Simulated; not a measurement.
# P2Y2, r2SCAN: a self-consistent calculation at fixed positions

Program: an electronic-structure code (development build), plane waves with its own PAW datasets. The cell is strained, with displaced atoms. It was generated, and needn't be a real material.

## Input

Lengths are in Å, energies in eV and positions fractional. Keys for the starting density, mixing and convergence are left out.

```yaml
crystal:
  lattice:
    - [-5.762355, 2.883136, 2.881692]
    - [2.881841, -7.0e-06, 2.883026]
    - [2.881271, 2.882759, 0.000564]
  atoms:
    - { symbol: P, position: [0.023231, 0.94444, 0.013295] }
    - { symbol: P, position: [0.539623, 0.529022, 0.461151] }
    - { symbol: "Y", position: [0.278517, 0.79739, 0.743767] }
    - { symbol: "Y", position: [0.769592, 0.213243, 0.293228] }
kpoints:
  mp_grid: { grid: [3, 5, 5], shift: [0.5, 0.5, 0.5] }
magnetization:
  spin_polarized: false
scf:
  occupations: { method: methfessel_paxton, width: 0.0123 }
  lower_state_search: "off"
hamiltonian:
  pseudopotentials: { kind: paw }
  xc: r2scan
basis:
  ecutwfc: 500
```

## Result

- Free energy: -9244.8612 eV per cell, -2311.2153 eV per atom (its zero depends on the PAW datasets)
- Energy extrapolated to zero smearing: -9244.8612 eV per cell
- Valence electrons: 32
- k-points at the start of the run: 38
- Spin: not polarised

Electrons near each atom are the smooth valence density's integral over a sphere (radii in Å: P 1.39, Y 1.40). The spheres may overlap, only waves up to 11 Å⁻¹ are summed, and the values aren't ionic charges.

| Atom | Electrons |
|---|---|
| P 1 | 4.62 |
| P 2 | 4.67 |
| Y 3 | 8.78 |
| Y 4 | 8.84 |

Long-wave Fourier components of the smooth valence density, as its integral over the cell times exp(-iG·r), in electrons:

| h k l | d, Å | Re | Im |
|---|---|---|---|
| 1 0 0 | 6.656 | -0.40 | 0.51 |
| 0 1 0 | 3.477 | 3.08 | 1.22 |
| 0 0 1 | 3.476 | -1.82 | -0.63 |
| 1 -1 -1 | 3.476 | -1.09 | -0.26 |
| 1 -1 0 | 3.329 | -6.92 | 0.07 |
| 0 1 1 | 3.329 | -6.93 | 2.51 |
| 2 0 0 | 3.328 | -6.87 | 1.68 |
| 1 0 -1 | 3.328 | -7.12 | -0.88 |
| 1 0 1 | 2.883 | 12.9 | -2.98 |
| 1 1 0 | 2.883 | 12.6 | -2.12 |
| 2 -1 -1 | 2.881 | 12.6 | -3.35 |
| 1 1 1 | 2.646 | 1.19 | 0.04 |
| 2 -1 0 | 2.645 | -2.03 | 0.10 |
| 2 0 -1 | 2.644 | 2.18 | 0.25 |

This state isn't known to be the ground state.
